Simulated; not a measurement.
# Rb2PtS2, a composed functional: a self-consistent calculation at fixed positions

Program: an electronic-structure code (development build), plane waves with its own PAW datasets. The cell is a known structure type with other elements put in, at an estimated volume. It was generated, and needn't be a real material.

## Input

Lengths are in Å, energies in eV and positions fractional. Keys for the starting density, mixing and convergence are left out.

```yaml
crystal:
  lattice:
    - [0.0, 0.0, 3.742697]
    - [4.884272, -3.690571, 1.871349]
    - [4.884272, 3.690571, -1.871349]
  atoms:
    - { symbol: Rb, position: [0.5, 0.692, 0.692] }
    - { symbol: Rb, position: [0.5, 0.308, 0.308] }
    - { symbol: Pt, position: [0.0, 0.0, 0.0] }
    - { symbol: S, position: [0.716, 0.784, 0.216] }
    - { symbol: S, position: [0.284, 0.216, 0.784] }
kpoints:
  mp_grid: { grid: [5, 3, 3], shift: [0.5, 0.0, 0.0] }
magnetization:
  spin_polarized: false
scf:
  occupations: { method: methfessel_paxton, width: 0.0778 }
  lower_state_search: "off"
hamiltonian:
  pseudopotentials: { kind: paw }
  xc: { exchange: b88, correlation: lyp }
basis:
  ecutwfc: 420
```

## Result

- Free energy: -20926.4299 eV per cell, -4185.2860 eV per atom (its zero depends on the PAW datasets)
- Energy extrapolated to zero smearing: -20926.4299 eV per cell
- Valence electrons: 48
- k-points at the start of the run: 16
- Spin: not polarised

Electrons near each atom are the smooth valence density's integral over a sphere (radii in Å: Rb 1.40, Pt 1.40, S 1.32). The spheres may overlap, only waves up to 11 Å⁻¹ are summed, and the values aren't ionic charges.

| Atom | Electrons |
|---|---|
| Rb 1 | 7.48 |
| Rb 2 | 7.48 |
| Pt 3 | 16.97 |
| S 4 | 5.35 |
| S 5 | 5.35 |

Long-wave Fourier components of the smooth valence density, as its integral over the cell times exp(-iG·r), in electrons:

| h k l | d, Å | Re | Im |
|---|---|---|---|
| 0 0 1 | 5.889 | 12.7 | 0.00 |
| 0 1 0 | 5.889 | 12.7 | 0.00 |
| 0 1 1 | 4.884 | 14.1 | 0.00 |
| 0 1 -1 | 3.691 | 16.6 | 0.00 |
| 1 0 -1 | 3.495 | 9.08 | 0.00 |
| 1 1 0 | 3.495 | 9.08 | 0.00 |
| 1 0 0 | 3.338 | 1.22 | 0.00 |
| 1 1 -1 | 3.338 | 1.22 | 0.00 |
| 0 1 2 | 2.979 | 19.0 | 0.00 |
| 0 2 1 | 2.979 | 19.0 | 0.00 |
| 0 0 2 | 2.945 | -0.10 | 0.00 |
| 0 2 0 | 2.945 | -0.10 | 0.00 |
| 1 0 -2 | 2.756 | 14.7 | 0.00 |
| 1 1 1 | 2.756 | 14.7 | 0.00 |

This state isn't known to be the ground state.
